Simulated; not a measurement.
# Y2P2F8, a composed functional: a self-consistent calculation at fixed positions

Program: an electronic-structure code (development build), plane waves with its own PAW datasets. The cell is a known structure type with other elements put in, then strained and with its atoms displaced. It was generated, and needn't be a real material.

## Input

Lengths are in Å, energies in eV and positions fractional. Keys for the starting density, mixing and convergence are left out.

```yaml
crystal:
  lattice:
    - [-3.53318, 3.684667, 3.2562]
    - [3.520362, -3.654608, 3.207171]
    - [3.578705, 3.700132, -3.221827]
  atoms:
    - { symbol: "Y", position: [0.010303, 0.994087, 0.99316] }
    - { symbol: "Y", position: [0.755595, 0.255576, 0.499147] }
    - { symbol: P, position: [0.505958, 0.510925, 4.5e-05] }
    - { symbol: P, position: [0.239754, 0.726909, 0.472582] }
    - { symbol: F, position: [0.524396, 0.348508, 0.166538] }
    - { symbol: F, position: [0.079003, 0.424079, 0.328682] }
    - { symbol: F, position: [0.180966, 0.349677, 0.826894] }
    - { symbol: F, position: [0.086048, 0.762262, 0.674322] }
    - { symbol: F, position: [0.229044, 0.907431, 0.319689] }
    - { symbol: F, position: [0.657541, 0.491684, 0.817622] }
    - { symbol: F, position: [0.561306, 0.888216, 0.649508] }
    - { symbol: F, position: [0.665825, 0.836488, 0.177073] }
kpoints:
  mp_grid: { grid: [4, 4, 4], shift: [0.0, 0.5, 0.0] }
magnetization:
  spin_polarized: false
scf:
  occupations: { method: fermi_dirac }
  lower_state_search: "off"
hamiltonian:
  pseudopotentials: { kind: paw }
  xc: { exchange: { b88: 0.28, slater: 0.72 }, correlation: vwn5 }
basis:
  ecutwfc: 420
```

## Result

- Free energy: -15458.3375 eV per cell, -1288.1948 eV per atom (its zero depends on the PAW datasets)
- Energy extrapolated to zero smearing: -15458.1496 eV per cell
- Valence electrons: 88
- k-points at the start of the run: 32
- Spin: not polarised

Electrons near each atom are the smooth valence density's integral over a sphere (radii in Å: Y 1.40, P 1.39, F 0.96). The spheres may overlap, only waves up to 11 Å⁻¹ are summed, and the values aren't ionic charges.

| Atom | Electrons |
|---|---|
| Y 1 | 8.98 |
| Y 2 | 8.98 |
| P 3 | 8.94 |
| P 4 | 9.30 |
| F 5 | 6.83 |
| F 6 | 6.97 |
| F 7 | 6.83 |
| F 8 | 6.80 |
| F 9 | 6.82 |
| F 10 | 6.84 |
| F 11 | 6.83 |
| F 12 | 6.87 |

Long-wave Fourier components of the smooth valence density, as its integral over the cell times exp(-iG·r), in electrons:

| h k l | d, Å | Re | Im |
|---|---|---|---|
| 0 0 1 | 5.150 | -0.76 | -0.58 |
| 1 -1 0 | 5.085 | 0.00 | -1.08 |
| 1 0 0 | 4.886 | 0.84 | 0.08 |
| 0 1 -1 | 4.841 | 0.59 | 1.02 |
| 1 0 -1 | 4.789 | -0.64 | -0.85 |
| 0 1 0 | 4.769 | -1.44 | 1.62 |
| 1 -1 1 | 3.692 | 28.1 | 0.31 |
| 1 -1 -1 | 3.549 | 26.9 | -3.19 |
| 1 1 -1 | 3.232 | 0.68 | 1.28 |
| 1 0 1 | 2.941 | -3.80 | 3.55 |
| 0 1 -2 | 2.926 | -3.84 | 4.27 |
| 2 -1 0 | 2.922 | -5.43 | 3.49 |
| 1 -2 1 | 2.898 | -5.87 | -7.00 |
| 0 1 1 | 2.879 | -4.53 | -6.20 |

This state isn't known to be the ground state.
